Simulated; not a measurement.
# Fe2Hf2Li4S8, PBE +U: a self-consistent calculation at fixed positions

Program: an electronic-structure code (development build), plane waves with its own PAW datasets. The cell is a known structure type with other elements put in, at an estimated volume. It was generated, and needn't be a real material.

## Input

Lengths are in Å, energies in eV and positions fractional. Keys for the starting density, mixing and convergence are left out.

```yaml
crystal:
  lattice:
    - [0.0, 0.0, 7.53284027]
    - [6.33508244, 0.0, 0.0]
    - [0.0, 6.33508244, 0.0]
  symmetry: { detect: false, time_reversal: true }
  atoms:
    - { symbol: Fe, position: [0.0, 0.0, 0.0], spin: 4.0 }
    - { symbol: Fe, position: [0.5, 0.5, 0.5], spin: 4.0 }
    - { symbol: Hf, position: [0.0, 0.5, 0.5] }
    - { symbol: Hf, position: [0.5, 0.0, 0.0] }
    - { symbol: Li, position: [0.25, 0.5, 0.0] }
    - { symbol: Li, position: [0.75, 0.0, 0.5] }
    - { symbol: Li, position: [0.25, 0.0, 0.5] }
    - { symbol: Li, position: [0.75, 0.5, 0.0] }
    - { symbol: S, position: [0.32866, 0.7066, 0.7066] }
    - { symbol: S, position: [0.82866, 0.2066, 0.2066] }
    - { symbol: S, position: [0.17134, 0.2066, 0.7934] }
    - { symbol: S, position: [0.67134, 0.7066, 0.2934] }
    - { symbol: S, position: [0.32866, 0.2934, 0.2934] }
    - { symbol: S, position: [0.82866, 0.7934, 0.7934] }
    - { symbol: S, position: [0.17134, 0.7934, 0.2066] }
    - { symbol: S, position: [0.67134, 0.2934, 0.7066] }
kpoints:
  mp_grid: { grid: [3, 3, 3], shift: [0.5, 0.0, 0.0] }
magnetization:
  spin_polarized: true
scf:
  occupations: { method: fermi_dirac }
  lower_state_search: standard
hamiltonian:
  pseudopotentials: { kind: paw }
  xc: pbe
  hubbard:
    projectors: all-electron-ortho-atomic
    sites:
      - { species: Fe, l: d, u_eff: 3.65 }
      - { species: S, l: p, u_eff: 0.0 }
    v: [{ species: [Fe, S], l: [d, p], v: 0.57, r_cut: 2.708 }]
basis:
  ecutwfc: 420
```

## Result

- Free energy: -48448.5237 eV per cell, -3028.0327 eV per atom (its zero depends on the PAW datasets)
- Energy extrapolated to zero smearing: -48448.5184 eV per cell
- Valence electrons: 144
- k-points at the start of the run: 14
- Spin: collinear
- Total spin moment of the cell: about 0.0 μB

Electrons near each atom are the smooth valence density's integral over a sphere (radii in Å: Fe 1.40, Hf 1.40, Li 1.40, S 1.32). The spheres may overlap, only waves up to 11 Å⁻¹ are summed, and the values aren't ionic charges. The spin moments are the program's own, from other spheres that don't overlap.

| Atom | Electrons | Spin moment, μB |
|---|---|---|
| Fe 1 | 15.70 | 3.17 |
| Fe 2 | 15.70 | -3.17 |
| Hf 3 | 23.37 | 0.04 |
| Hf 4 | 23.37 | -0.04 |
| Li 5 | 3.10 | 0.00 |
| Li 6 | 3.10 | 0.00 |
| Li 7 | 3.10 | 0.00 |
| Li 8 | 3.10 | 0.00 |
| S 9 | 5.38 | -0.02 |
| S 10 | 5.38 | 0.02 |
| S 11 | 5.38 | 0.02 |
| S 12 | 5.38 | -0.02 |
| S 13 | 5.38 | -0.02 |
| S 14 | 5.38 | 0.02 |
| S 15 | 5.38 | 0.02 |
| S 16 | 5.38 | -0.02 |

Long-wave Fourier components of the smooth valence density, as its integral over the cell times exp(-iG·r), in electrons:

| h k l | d, Å | Re | Im |
|---|---|---|---|
| 1 0 1 | 4.848 | -10.9 | 0.00 |
| 1 0 -1 | 4.848 | -10.9 | 0.00 |
| 1 1 0 | 4.848 | -10.9 | 0.00 |
| 1 -1 0 | 4.848 | -10.9 | 0.00 |
| 0 1 1 | 4.480 | 62.0 | 0.00 |
| 0 1 -1 | 4.480 | 62.0 | 0.00 |
| 2 0 0 | 3.766 | 39.7 | 0.00 |
| 0 0 2 | 3.167 | 46.6 | 0.00 |
| 0 2 0 | 3.167 | 46.6 | 0.00 |
| 2 1 1 | 2.883 | 62.4 | -15.4 |
| 2 1 -1 | 2.883 | 62.4 | 15.4 |
| 2 -1 1 | 2.883 | 62.4 | 15.4 |
| 2 -1 -1 | 2.883 | 62.4 | -15.4 |
| 1 1 2 | 2.652 | -12.4 | -7.27 |

This state isn't known to be the ground state.
